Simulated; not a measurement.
# Pd4Zn2Sn2S8, PBE +U: a self-consistent calculation at fixed positions

Program: an electronic-structure code (development build), plane waves with its own PAW datasets. The cell is a known structure type with other elements put in, at an estimated volume. It was generated, and needn't be a real material.

## Input

Lengths are in Å, energies in eV and positions fractional. Keys for the starting density, mixing and convergence are left out.

```yaml
crystal:
  lattice:
    - [0.0, 5.53617274, 0.0]
    - [5.53617274, 0.0, 0.0]
    - [5.53617173, 5.53617173, -11.0531923]
  atoms:
    - { symbol: Pd, position: [0.0, 0.0, 0.0] }
    - { symbol: Pd, position: [0.0, 0.0, 0.5] }
    - { symbol: Pd, position: [0.75, 0.25, 0.25] }
    - { symbol: Pd, position: [0.75, 0.25, 0.75] }
    - { symbol: Zn, position: [0.25, 0.75, 0.25] }
    - { symbol: Zn, position: [0.25, 0.75, 0.75] }
    - { symbol: Sn, position: [0.5, 0.5, 0.0] }
    - { symbol: Sn, position: [0.5, 0.5, 0.5] }
    - { symbol: S, position: [0.37161, 0.88441, 0.37179] }
    - { symbol: S, position: [0.37161, 0.88441, 0.87179] }
    - { symbol: S, position: [0.11559, 0.11519, 0.12821] }
    - { symbol: S, position: [0.11559, 0.11519, 0.62821] }
    - { symbol: S, position: [0.88481, 0.37201, 0.37179] }
    - { symbol: S, position: [0.88481, 0.37201, 0.87179] }
    - { symbol: S, position: [0.62799, 0.62839, 0.12821] }
    - { symbol: S, position: [0.62799, 0.62839, 0.62821] }
kpoints:
  mp_grid: { grid: [4, 4, 2], shift: [0.0, 0.0, 0.5] }
magnetization:
  spin_polarized: true
scf:
  occupations: { method: fermi_dirac, width: 0.0686 }
hamiltonian:
  pseudopotentials: { kind: paw }
  xc: pbe
  hubbard:
    projectors: all-electron-ortho-atomic
    sites: [{ species: Pd, l: d, u_eff: 2.13 }]
basis:
  ecutwfc: 420
```

## Result

- Free energy: -53796.1688 eV per cell, -3362.2606 eV per atom (its zero depends on the PAW datasets)
- Energy extrapolated to zero smearing: -53796.0721 eV per cell
- Valence electrons: 172
- k-points at the start of the run: 8
- Spin: collinear, with every site's spin moment under 0.01 μB

Electrons near each atom are the smooth valence density's integral over a sphere (radii in Å: Pd 1.40, Zn 1.40, Sn 1.40, S 1.32). The spheres may overlap, only waves up to 11 Å⁻¹ are summed, and the values aren't ionic charges.

| Atom | Electrons |
|---|---|
| Pd 1 | 17.45 |
| Pd 2 | 17.45 |
| Pd 3 | 17.44 |
| Pd 4 | 17.44 |
| Zn 5 | 11.35 |
| Zn 6 | 11.35 |
| Sn 7 | 12.32 |
| Sn 8 | 12.32 |
| S 9 | 5.44 |
| S 10 | 5.44 |
| S 11 | 5.44 |
| S 12 | 5.44 |
| S 13 | 5.44 |
| S 14 | 5.44 |
| S 15 | 5.44 |
| S 16 | 5.44 |

Long-wave Fourier components of the smooth valence density, as its integral over the cell times exp(-iG·r), in electrons:

| h k l | d, Å | Re | Im |
|---|---|---|---|
| 0 0 2 | 5.527 | 0.35 | 0.00 |
| 0 1 0 | 4.950 | 9.41 | -9.85 |
| 0 1 2 | 4.950 | 9.41 | 9.85 |
| 1 0 0 | 4.950 | 9.41 | 9.85 |
| 1 0 2 | 4.950 | 9.41 | -9.85 |
| 1 -1 0 | 3.915 | 0.49 | 0.00 |
| 1 1 2 | 3.915 | 0.49 | 0.00 |
| 1 -1 2 | 3.195 | 83.2 | -22.9 |
| 1 -1 -2 | 3.195 | 83.2 | 22.9 |
| 1 1 0 | 3.195 | 83.2 | -22.9 |
| 1 1 4 | 3.195 | 83.2 | 22.9 |
| 0 1 4 | 3.067 | 6.76 | -6.79 |
| 0 1 -2 | 3.067 | 6.76 | 6.79 |
| 1 0 4 | 3.067 | 6.76 | 6.79 |

This state isn't known to be the ground state.
